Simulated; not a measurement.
# La2Eu4, a composed functional: a self-consistent calculation at fixed positions

Program: an electronic-structure code (development build), plane waves with its own PAW datasets. The cell is a known structure type with other elements put in, then strained and with its atoms displaced. It was generated, and needn't be a real material.

## Input

Lengths are in Å, energies in eV and positions fractional. Keys for the starting density, mixing and convergence are left out.

```yaml
crystal:
  lattice:
    - [0.031059, 4.619269, 4.738585]
    - [4.61606, -0.037218, 4.806862]
    - [4.568721, 4.640208, 0.01012]
  atoms:
    - { symbol: La, position: [0.003764, 0.006525, 0.981655] }
    - { symbol: La, position: [0.262556, 0.24259, 0.251553] }
    - { symbol: Eu, position: [0.644033, 0.608802, 0.632079] }
    - { symbol: Eu, position: [0.151586, 0.620598, 0.608528] }
    - { symbol: Eu, position: [0.626746, 0.627381, 0.121685] }
    - { symbol: Eu, position: [0.635204, 0.118566, 0.626412] }
kpoints:
  mp_grid: { grid: [4, 4, 4], shift: [0.0, 0.5, 0.0] }
magnetization:
  spin_polarized: false
scf:
  occupations: { method: cold, width: 0.2793 }
  lower_state_search: "off"
hamiltonian:
  pseudopotentials: { kind: paw }
  xc: { exchange: { b88: 0.25, slater: 0.75 }, correlation: pbe }
basis:
  ecutwfc: 420
```

## Result

- Free energy: -46402.4123 eV per cell, -7733.7354 eV per atom (its zero depends on the PAW datasets)
- Energy extrapolated to zero smearing: -46401.9627 eV per cell
- Valence electrons: 90
- k-points at the start of the run: 32
- Spin: not polarised

Electrons near each atom are the smooth valence density's integral over a sphere (radii in Å: La 1.40, Eu 1.40). The spheres may overlap, only waves up to 11 Å⁻¹ are summed, and the values aren't ionic charges.

| Atom | Electrons |
|---|---|
| La 1 | 8.16 |
| La 2 | 8.16 |
| Eu 3 | 14.87 |
| Eu 4 | 14.87 |
| Eu 5 | 14.87 |
| Eu 6 | 14.86 |

Long-wave Fourier components of the smooth valence density, as its integral over the cell times exp(-iG·r), in electrons:

| h k l | d, Å | Re | Im |
|---|---|---|---|
| 0 1 0 | 5.442 | -12.2 | 10.8 |
| 1 1 1 | 5.385 | -11.6 | -11.4 |
| 0 0 1 | 5.369 | -12.2 | 12.4 |
| 1 0 0 | 5.338 | -12.2 | 12.0 |
| 1 1 0 | 4.767 | 1.57 | -0.36 |
| 1 0 1 | 4.648 | -2.38 | 1.44 |
| 0 1 1 | 4.576 | 1.94 | 0.38 |
| 0 1 -1 | 3.349 | 9.30 | 0.13 |
| 1 2 1 | 3.329 | 9.42 | -0.70 |
| 2 1 1 | 3.308 | 9.63 | 2.37 |
| 1 0 -1 | 3.274 | 9.49 | 0.80 |
| 1 -1 0 | 3.267 | 9.14 | 0.36 |
| 1 1 2 | 3.256 | 9.10 | 1.70 |
| 1 2 0 | 2.881 | 15.5 | 17.4 |

This state isn't known to be the ground state.
